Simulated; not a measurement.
# Ga4ErV2, r2SCAN: a self-consistent calculation at fixed positions

Program: an electronic-structure code (development build), plane waves with its own PAW datasets. The cell is a slab in vacuum. It was generated, and needn't be a real material.

## Input

Lengths are in Å, energies in eV and positions fractional. Keys for the starting density, mixing and convergence are left out.

```yaml
crystal:
  lattice:
    - [5.324739, 0.0, 0.0]
    - [-1.333209, 8.463861, 0.0]
    - [0.0, 0.0, 11.168669]
  atoms:
    - { symbol: Ga, position: [0.611635, 0.635376, 0.182612] }
    - { symbol: Ga, position: [0.531428, 0.118652, 0.141208] }
    - { symbol: Ga, position: [0.774506, 0.909399, 0.041019] }
    - { symbol: Ga, position: [0.840281, 0.425357, 0.092987] }
    - { symbol: Er, position: [0.208968, 0.777417, 0.123045] }
    - { symbol: V, position: [0.0569, 0.161769, 0.178264] }
    - { symbol: V, position: [0.348906, 0.383196, 0.057099] }
kpoints:
  mp_grid: { grid: [4, 2, 1], shift: [0.5, 0.0, 0.0] }
magnetization:
  spin_polarized: false
scf:
  occupations: { method: fermi_dirac }
  lower_state_search: standard
hamiltonian:
  pseudopotentials: { kind: paw }
  xc: r2scan
basis:
  ecutwfc: 500
```

## Result

- Free energy: -33084.6117 eV per cell, -4726.3731 eV per atom (its zero depends on the PAW datasets)
- Energy extrapolated to zero smearing: -33084.3030 eV per cell
- Valence electrons: 100
- k-points at the start of the run: 4
- Spin: not polarised

Electrons near each atom are the smooth valence density's integral over a sphere (radii in Å: Ga 1.40, Er 1.40, V 1.40). The spheres may overlap, only waves up to 11 Å⁻¹ are summed, and the values aren't ionic charges.

| Atom | Electrons |
|---|---|
| Ga 1 | 11.98 |
| Ga 2 | 11.99 |
| Ga 3 | 11.88 |
| Ga 4 | 11.98 |
| Er 5 | 19.94 |
| V 6 | 11.75 |
| V 7 | 11.79 |

Long-wave Fourier components of the smooth valence density, as its integral over the cell times exp(-iG·r), in electrons:

| h k l | d, Å | Re | Im |
|---|---|---|---|
| 0 0 1 | 11.169 | 68.1 | -61.8 |
| 0 1 0 | 8.464 | 1.21 | 3.74 |
| 0 1 1 | 6.746 | 2.67 | 1.48 |
| 0 1 -1 | 6.746 | -2.22 | 3.58 |
| 0 0 2 | 5.584 | 6.55 | -71.6 |
| 1 0 0 | 5.260 | -3.44 | -0.25 |
| 1 -1 0 | 4.816 | 1.64 | -0.25 |
| 1 0 1 | 4.759 | -4.28 | 3.06 |
| 1 0 -1 | 4.759 | 0.83 | -2.16 |
| 0 1 2 | 4.661 | 1.36 | -0.39 |
| 0 1 -2 | 4.661 | -4.83 | 0.15 |
| 1 -1 1 | 4.422 | -3.18 | 0.84 |
| 1 -1 -1 | 4.422 | 1.82 | -1.00 |
| 0 2 0 | 4.232 | -9.39 | 3.90 |

This state isn't known to be the ground state.
